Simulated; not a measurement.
# Zn2Fe4O8, a composed functional +U: a self-consistent calculation at fixed positions

Program: an electronic-structure code (development build), plane waves with its own PAW datasets. The cell is a slab in vacuum. It was generated, and needn't be a real material.

## Input

Lengths are in Å, energies in eV and positions fractional. Keys for the starting density, mixing and convergence are left out.

```yaml
crystal:
  lattice:
    - [6.060317, 0.0, 0.0]
    - [2.602409, 4.974204, 0.0]
    - [0.0, 0.0, 21.10276462]
  atoms:
    - { symbol: Zn, position: [0.770277, 0.840168, 0.4907784] }
    - { symbol: Zn, position: [0.425148, 0.516082, 0.5581723] }
    - { symbol: Fe, position: [0.344089, 0.850441, 0.41126133] }
    - { symbol: Fe, position: [0.829295, 0.352703, 0.41402704] }
    - { symbol: Fe, position: [0.370124, 0.363095, 0.40279083] }
    - { symbol: Fe, position: [0.089912, 0.198323, 0.52285987] }
    - { symbol: O, position: [0.216068, 0.404215, 0.57971503] }
    - { symbol: O, position: [0.728443, 0.891269, 0.59720917] }
    - { symbol: O, position: [0.217425, 0.890258, 0.58740017] }
    - { symbol: O, position: [0.392821, 0.111038, 0.46296323] }
    - { symbol: O, position: [0.991621, 0.020095, 0.45705202] }
    - { symbol: O, position: [0.800713, 0.380026, 0.5904747] }
    - { symbol: O, position: [0.019301, 0.488229, 0.45888804] }
    - { symbol: O, position: [0.495194, 0.525974, 0.45934361] }
kpoints:
  mp_grid: { grid: [4, 4, 1], shift: [0.0, 0.0, 0.0] }
magnetization:
  spin_polarized: false
scf:
  occupations: { method: fermi_dirac }
  lower_state_search: "off"
hamiltonian:
  pseudopotentials: { kind: paw }
  xc:
    exchange: { pbe: { weight: 1.0, kappa: 1.274, mu: 0.2439 } }
    correlation: { pbe: { weight: 1.0, beta: 0.0869 } }
  hubbard: { projectors: atomic, sites: [{ species: Fe, l: d, u_eff: 5.62 }] }
efield:
  axis: 3
  dipole_correction: true
basis:
  ecutwfc: 420
```

## Result

- Free energy: -29143.6964 eV per cell, -2081.6926 eV per atom (its zero depends on the PAW datasets)
- Energy extrapolated to zero smearing: -29143.4873 eV per cell
- Valence electrons: 136
- k-points at the start of the run: 10
- Spin: not polarised

Electrons near each atom are the smooth valence density's integral over a sphere (radii in Å: Zn 1.40, Fe 1.40, O 0.95). The spheres may overlap, only waves up to 11 Å⁻¹ are summed, and the values aren't ionic charges.

| Atom | Electrons |
|---|---|
| Zn 1 | 11.21 |
| Zn 2 | 11.93 |
| Fe 3 | 15.67 |
| Fe 4 | 15.88 |
| Fe 5 | 15.83 |
| Fe 6 | 15.94 |
| O 7 | 5.51 |
| O 8 | 5.15 |
| O 9 | 5.35 |
| O 10 | 5.68 |
| O 11 | 5.67 |
| O 12 | 5.29 |
| O 13 | 5.67 |
| O 14 | 5.70 |

Eigenvalues of the Hubbard occupation matrices (for one spin):

- Fe 3 3d: 0.19 0.26 0.98 0.99 0.99
- Fe 4 3d: 0.21 0.27 0.97 0.98 0.99
- Fe 5 3d: 0.17 0.29 0.98 0.99 0.99
- Fe 6 3d: 0.31 0.38 0.81 0.94 0.97

Long-wave Fourier components of the smooth valence density, as the integral over the cell of the density times exp(-iG·r), in electrons:

| h k l | d, Å | Re | Im |
|---|---|---|---|
| 0 0 1 | 21.103 | -122 | -13.0 |
| 0 0 2 | 10.551 | 84.9 | 21.5 |
| 0 0 3 | 7.034 | -37.4 | -23.0 |
| 1 0 0 | 5.370 | -2.30 | -15.6 |
| 0 0 4 | 5.276 | -5.66 | 18.1 |
| 1 0 1 | 5.204 | -3.38 | 19.2 |
| 1 0 -1 | 5.204 | 4.13 | 7.79 |
| 1 1 0 | 4.976 | 5.94 | -16.6 |
| 0 1 0 | 4.974 | -10.7 | -17.4 |
| 1 1 1 | 4.843 | -8.33 | 13.0 |
| 1 1 -1 | 4.843 | -0.12 | 17.4 |
| 0 1 1 | 4.841 | 3.74 | 18.1 |
| 0 1 -1 | 4.841 | 13.5 | 13.0 |
| 1 0 2 | 4.786 | 9.47 | -17.0 |

This state isn't known to be the ground state. Spin polarisation was switched off, and a magnetic state may lie much lower.
